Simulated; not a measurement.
# C2S4, PBE: a self-consistent calculation at fixed positions

Program: an electronic-structure code (development build), plane waves with its own PAW datasets. The cell matches entry 1506829 of the Crystallography Open Database, at 1.019 times its volume per atom.

## Input

Lengths are in Å, energies in eV and positions fractional. Keys for the starting density, mixing and convergence are left out.

```yaml
crystal:
  lattice:
    - [3.037747, 2.692069, 0.0]
    - [3.037747, -2.692069, 0.0]
    - [0.0, 0.0, -8.410767]
  atoms:
    - { symbol: C, position: [0.0, 0.0, 0.0] }
    - { symbol: C, position: [0.5, 0.5, 0.5] }
    - { symbol: S, position: [0.21394, 0.78606, 0.87669] }
    - { symbol: S, position: [0.28606, 0.71394, 0.37669] }
    - { symbol: S, position: [0.78606, 0.21394, 0.12331] }
    - { symbol: S, position: [0.71394, 0.28606, 0.62331] }
kpoints:
  mp_grid: { grid: [5, 5, 2], shift: [0.0, 0.0, 0.0] }
magnetization:
  spin_polarized: false
scf:
  occupations: { method: fermi_dirac }
  lower_state_search: "off"
hamiltonian:
  pseudopotentials: { kind: paw }
  xc: pbe
basis:
  ecutwfc: 420
```

## Result

- Free energy: -4108.0086 eV per cell, -684.6681 eV per atom (its zero depends on the PAW datasets)
- Energy extrapolated to zero smearing: -4108.0086 eV per cell
- Valence electrons: 32
- k-points at the start of the run: 18
- Spin: not polarised

Electrons near each atom are the smooth valence density's integral over a sphere (radii in Å: C 1.06, S 1.32). The spheres may overlap, only waves up to 11 Å⁻¹ are summed, and the values aren't ionic charges.

| Atom | Electrons |
|---|---|
| C 1 | 4.33 |
| C 2 | 4.33 |
| S 3 | 5.71 |
| S 4 | 5.71 |
| S 5 | 5.71 |
| S 6 | 5.71 |

Long-wave Fourier components of the smooth valence density, as its integral over the cell times exp(-iG·r), in electrons:

| h k l | d, Å | Re | Im |
|---|---|---|---|
| 0 0 2 | 4.205 | 6.37 | 0.00 |
| 0 1 1 | 3.634 | 7.53 | 0.00 |
| 0 1 -1 | 3.634 | 7.53 | 0.00 |
| 1 0 1 | 3.634 | 7.53 | 0.00 |
| 1 0 -1 | 3.634 | 7.53 | 0.00 |
| 1 1 0 | 3.038 | 14.9 | 0.00 |
| 0 1 2 | 2.909 | -9.47 | 0.00 |
| 0 1 -2 | 2.909 | 9.47 | 0.00 |
| 1 0 2 | 2.909 | 9.47 | 0.00 |
| 1 0 -2 | 2.909 | -9.47 | 0.00 |
| 1 -1 0 | 2.692 | -3.51 | 0.00 |
| 1 -1 1 | 2.564 | 2.61 | 0.00 |
| 1 -1 -1 | 2.564 | -2.61 | 0.00 |
| 1 1 2 | 2.462 | 3.84 | 0.00 |

This state isn't known to be the ground state.
